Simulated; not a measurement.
# La2Au2Ge2, r2SCAN: a self-consistent calculation at fixed positions

Program: an electronic-structure code (development build), plane waves with its own PAW datasets. The cell is a slab in vacuum. It was generated, and needn't be a real material.

## Input

Lengths are in Å, energies in eV and positions fractional. Keys for the starting density, mixing and convergence are left out.

```yaml
crystal:
  lattice:
    - [4.464782, 0.0, 0.0]
    - [-2.309328, 3.993346, 0.0]
    - [0.0, 0.0, 23.49265797]
  atoms:
    - { symbol: La, position: [0.995058, 0.925354, 0.63818483] }
    - { symbol: La, position: [0.029171, 0.981272, 0.46424704] }
    - { symbol: Au, position: [0.417728, 0.677298, 0.36181517] }
    - { symbol: Au, position: [0.649121, 0.336721, 0.54385709] }
    - { symbol: Ge, position: [0.360579, 0.67657, 0.55108999] }
    - { symbol: Ge, position: [0.748177, 0.372981, 0.3834546] }
kpoints:
  mp_grid: { grid: [5, 5, 1], shift: [0.0, 0.5, 0.0] }
magnetization:
  spin_polarized: false
scf:
  occupations: { method: fermi_dirac }
  lower_state_search: "off"
hamiltonian:
  pseudopotentials: { kind: paw }
  xc: r2scan
efield:
  axis: 3
  dipole_correction: true
  amplitude: 0.218
basis:
  ecutwfc: 500
```

## Result

- Free energy: -47464.2294 eV per cell, -7910.7049 eV per atom (its zero depends on the PAW datasets)
- Energy extrapolated to zero smearing: -47464.1513 eV per cell
- Valence electrons: 88
- k-points at the start of the run: 13
- Spin: not polarised

Electrons near each atom are the smooth valence density's integral over a sphere (radii in Å: La 1.40, Au 1.40, Ge 1.40). The spheres may overlap, only waves up to 11 Å⁻¹ are summed, and the values aren't ionic charges.

| Atom | Electrons |
|---|---|
| La 1 | 8.10 |
| La 2 | 8.14 |
| Au 3 | 17.79 |
| Au 4 | 18.01 |
| Ge 5 | 13.06 |
| Ge 6 | 12.84 |

Long-wave Fourier components of the smooth valence density, as its integral over the cell times exp(-iG·r), in electrons:

| h k l | d, Å | Re | Im |
|---|---|---|---|
| 0 0 1 | 23.493 | -71.3 | -8.41 |
| 0 0 2 | 11.746 | 32.4 | 8.30 |
| 0 0 3 | 7.831 | 4.02 | 3.20 |
| 0 0 4 | 5.873 | -19.5 | -20.8 |
| 0 0 5 | 4.699 | 13.0 | 34.6 |
| 0 1 0 | 3.993 | -15.6 | 5.91 |
| 0 1 1 | 3.937 | 15.5 | 6.39 |
| 0 1 -1 | 3.937 | 9.96 | -11.3 |
| 1 -1 0 | 3.929 | -8.02 | -0.76 |
| 0 0 6 | 3.915 | 2.12 | -36.5 |
| 1 -1 1 | 3.875 | 14.5 | 8.34 |
| 1 -1 -1 | 3.875 | -0.05 | -2.64 |
| 1 0 0 | 3.865 | -16.7 | 6.06 |
| 1 0 1 | 3.814 | 15.0 | 2.07 |

This state isn't known to be the ground state.
